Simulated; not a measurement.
# Hg2GeAgSe4, LC-ωPBE: a self-consistent calculation at fixed positions

Program: an electronic-structure code (development build), plane waves with its own PAW datasets. The cell is a known structure type with other elements put in, at an estimated volume. It was generated, and needn't be a real material.

## Input

Lengths are in Å, energies in eV and positions fractional. Keys for the starting density, mixing and convergence are left out.

```yaml
crystal:
  lattice:
    - [0.0, 5.909017, 0.0]
    - [5.909017, 0.0, 0.0]
    - [2.954509, 2.954509, -5.816766]
  atoms:
    - { symbol: Hg, position: [0.25, 0.75, 0.5] }
    - { symbol: Hg, position: [0.75, 0.25, 0.5] }
    - { symbol: Ge, position: [0.5, 0.5, 0.0] }
    - { symbol: Ag, position: [0.0, 0.0, 0.0] }
    - { symbol: Se, position: [0.3794, 0.3794, 0.7526] }
    - { symbol: Se, position: [0.6206, 0.132, 0.2474] }
    - { symbol: Se, position: [0.868, 0.868, 0.7526] }
    - { symbol: Se, position: [0.132, 0.6206, 0.2474] }
kpoints:
  mp_grid: { grid: [2, 2, 2], shift: [0, 0, 0] }
magnetization:
  spin_polarized: false
scf:
  occupations: { method: cold, width: 0.0202 }
hamiltonian:
  pseudopotentials: { kind: paw }
  xc: lc_wpbe
basis:
  ecutwfc: 420
```

## Result

The hybrid ran on the mesh above. Its free energy and density were then corrected to a 4×4×3 mesh, by adding the change that a PBE run showed between the two meshes.

- Free energy: -61369.5809 eV per cell, -7671.1976 eV per atom (its zero depends on the PAW datasets)
- Valence electrons: 137
- k-points at the start of the run: 4
- Spin: not polarised

Electrons near each atom are the smooth valence density's integral over a sphere (radii in Å: Hg 1.40, Ge 1.40, Ag 1.40, Se 1.40). The spheres may overlap, only waves up to 11 Å⁻¹ are summed, and the values aren't ionic charges.

| Atom | Electrons |
|---|---|
| Hg 1 | 18.72 |
| Hg 2 | 18.72 |
| Ge 3 | 12.83 |
| Ag 4 | 18.19 |
| Se 5 | 15.18 |
| Se 6 | 15.18 |
| Se 7 | 15.19 |
| Se 8 | 15.18 |

Long-wave Fourier components of the smooth valence density, as its integral over the cell times exp(-iG·r), in electrons:

| h k l | d, Å | Re | Im |
|---|---|---|---|
| 0 0 1 | 5.817 | -4.62 | 0.00 |
| 0 1 0 | 5.268 | 3.06 | 0.00 |
| 0 1 1 | 5.268 | 3.06 | 0.00 |
| 1 0 0 | 5.268 | 3.06 | 0.00 |
| 1 0 1 | 5.268 | 3.06 | 0.00 |
| 1 1 1 | 4.178 | -4.36 | 0.00 |
| 1 -1 0 | 4.178 | -4.36 | 0.00 |
| 1 1 0 | 3.393 | 51.2 | 46.8 |
| 1 1 2 | 3.393 | 51.2 | -46.8 |
| 1 -1 1 | 3.393 | 51.2 | 46.8 |
| 1 -1 -1 | 3.393 | 51.2 | -46.8 |
| 0 1 2 | 3.242 | 4.60 | 0.00 |
| 1 0 2 | 3.242 | 4.60 | 0.00 |
| 0 1 -1 | 3.242 | 4.60 | 0.00 |

This state isn't known to be the ground state.
